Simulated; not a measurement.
# Ba3Zr2S7, PBE: a self-consistent calculation at fixed positions

Program: an electronic-structure code (development build), plane waves with its own PAW datasets. The cell is a slab in vacuum. It was generated, and needn't be a real material.

## Input

Lengths are in Å, energies in eV and positions fractional. Keys for the starting density, mixing and convergence are left out.

```yaml
crystal:
  lattice:
    - [5.268575, 0.0, 0.0]
    - [-1.439795, 13.484749, 0.0]
    - [0.0, 0.0, 21.19647565]
  atoms:
    - { symbol: Ba, position: [0.034839, 1.9e-05, 0.40101006] }
    - { symbol: Ba, position: [0.751106, 0.647184, 0.43175796] }
    - { symbol: Ba, position: [0.256067, 0.398417, 0.58149021] }
    - { symbol: Zr, position: [0.666041, 0.2332, 0.48458667] }
    - { symbol: Zr, position: [0.489751, 0.843758, 0.52203983] }
    - { symbol: S, position: [0.696026, 0.254594, 0.59898994] }
    - { symbol: S, position: [0.165545, 0.242746, 0.48601806] }
    - { symbol: S, position: [0.415765, 0.834685, 0.40409948] }
    - { symbol: S, position: [0.974678, 0.85806, 0.52651321] }
    - { symbol: S, position: [0.712124, 0.421286, 0.45739353] }
    - { symbol: S, position: [0.339186, 0.638261, 0.55156048] }
    - { symbol: S, position: [0.554945, 0.039346, 0.50790277] }
kpoints:
  mp_grid: { grid: [4, 2, 1], shift: [0.0, 0.5, 0.0] }
magnetization:
  spin_polarized: false
scf:
  occupations: { method: methfessel_paxton, width: 0.0878 }
  lower_state_search: "off"
hamiltonian:
  pseudopotentials: { kind: paw }
  xc: pbe
efield:
  axis: 3
  dipole_correction: true
basis:
  ecutwfc: 420
```

## Result

- Free energy: -32546.3261 eV per cell, -2712.1938 eV per atom (its zero depends on the PAW datasets)
- Energy extrapolated to zero smearing: -32546.3261 eV per cell
- Valence electrons: 96
- k-points at the start of the run: 4
- Spin: not polarised

Electrons near each atom are the smooth valence density's integral over a sphere (radii in Å: Ba 1.40, Zr 1.40, S 1.32). The spheres may overlap, only waves up to 11 Å⁻¹ are summed, and the values aren't ionic charges.

| Atom | Electrons |
|---|---|
| Ba 1 | 7.29 |
| Ba 2 | 7.30 |
| Ba 3 | 7.32 |
| Zr 4 | 9.89 |
| Zr 5 | 9.77 |
| S 6 | 5.25 |
| S 7 | 5.32 |
| S 8 | 5.28 |
| S 9 | 5.28 |
| S 10 | 5.23 |
| S 11 | 5.13 |
| S 12 | 5.24 |

Long-wave Fourier components of the smooth valence density, as its integral over the cell times exp(-iG·r), in electrons:

| h k l | d, Å | Re | Im |
|---|---|---|---|
| 0 0 1 | 21.197 | -87.4 | -3.09 |
| 0 1 0 | 13.485 | 7.15 | -1.88 |
| 0 1 1 | 11.377 | -0.48 | -4.43 |
| 0 1 -1 | 11.377 | -12.7 | 8.13 |
| 0 0 2 | 10.598 | 65.4 | 4.54 |
| 0 1 2 | 8.333 | -3.00 | 7.20 |
| 0 1 -2 | 8.333 | 13.7 | -10.9 |
| 0 0 3 | 7.066 | -38.6 | -3.72 |
| 0 2 0 | 6.742 | -13.6 | 13.5 |
| 0 2 1 | 6.425 | 10.4 | -16.2 |
| 0 2 -1 | 6.425 | 16.1 | -7.91 |
| 0 1 3 | 6.258 | 0.54 | -4.76 |
| 0 1 -3 | 6.258 | -9.82 | 9.00 |
| 0 2 2 | 5.689 | -7.14 | 14.5 |

This state isn't known to be the ground state.
